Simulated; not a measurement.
# Bi2S4Ag2, r2SCAN: a self-consistent calculation at fixed positions

Program: an electronic-structure code (development build), plane waves with its own PAW datasets. The cell is a known structure type with other elements put in, then strained and with its atoms displaced. It was generated, and needn't be a real material.

## Input

Lengths are in Å, energies in eV and positions fractional. Keys for the starting density, mixing and convergence are left out.

```yaml
crystal:
  lattice:
    - [-0.025685, 5.637416, -0.036957]
    - [5.81336, -0.025685, -0.009838]
    - [2.903685, 2.842858, -5.71537]
  atoms:
    - { symbol: Bi, position: [0.538409, 0.523768, 0.96284] }
    - { symbol: Bi, position: [0.254036, 0.73763, 0.500718] }
    - { symbol: S, position: [0.383749, 0.323826, 0.751232] }
    - { symbol: S, position: [0.692607, 0.116526, 0.213948] }
    - { symbol: S, position: [0.877761, 0.953643, 0.741578] }
    - { symbol: S, position: [0.069968, 0.607391, 0.253537] }
    - { symbol: Ag, position: [0.993348, 0.978375, 0.02678] }
    - { symbol: Ag, position: [0.793172, 0.278955, 0.494446] }
kpoints:
  mp_grid: { grid: [4, 4, 3], shift: [0.0, 0.5, 0.0] }
magnetization:
  spin_polarized: false
scf:
  occupations: { method: fermi_dirac }
  lower_state_search: "off"
hamiltonian:
  pseudopotentials: { kind: paw }
  xc: r2scan
basis:
  ecutwfc: 500
```

## Result

- Free energy: -43651.0401 eV per cell, -5456.3800 eV per atom (its zero depends on the PAW datasets)
- Energy extrapolated to zero smearing: -43651.0273 eV per cell
- Valence electrons: 92
- k-points at the start of the run: 24
- Spin: not polarised

Electrons near each atom are the smooth valence density's integral over a sphere (radii in Å: Bi 1.40, S 1.32, Ag 1.40). The spheres may overlap, only waves up to 11 Å⁻¹ are summed, and the values aren't ionic charges.

| Atom | Electrons |
|---|---|
| Bi 1 | 12.75 |
| Bi 2 | 12.70 |
| S 3 | 5.50 |
| S 4 | 5.64 |
| S 5 | 5.61 |
| S 6 | 5.89 |
| Ag 7 | 18.67 |
| Ag 8 | 18.74 |

Long-wave Fourier components of the smooth valence density, as the integral over the cell of the density times exp(-iG·r), in electrons:

| h k l | d, Å | Re | Im |
|---|---|---|---|
| 0 0 1 | 5.692 | 0.22 | -0.45 |
| 0 1 1 | 5.184 | 11.3 | 4.82 |
| 0 1 0 | 5.170 | 3.07 | -3.58 |
| 1 0 1 | 5.078 | 2.56 | -8.09 |
| 1 0 0 | 5.025 | 11.5 | 10.0 |
| 1 -1 0 | 4.065 | -0.12 | 1.28 |
| 1 1 1 | 4.029 | 1.30 | 5.94 |
| 1 -1 1 | 3.319 | 43.4 | 7.77 |
| 1 1 2 | 3.307 | 44.0 | -18.0 |
| 1 -1 -1 | 3.297 | 42.3 | -15.3 |
| 1 1 0 | 3.270 | 42.0 | 4.98 |
| 0 1 2 | 3.183 | 0.99 | -9.64 |
| 0 1 -1 | 3.172 | 7.06 | 9.43 |
| 1 0 2 | 3.167 | 6.60 | -2.08 |

This state isn't known to be the ground state.
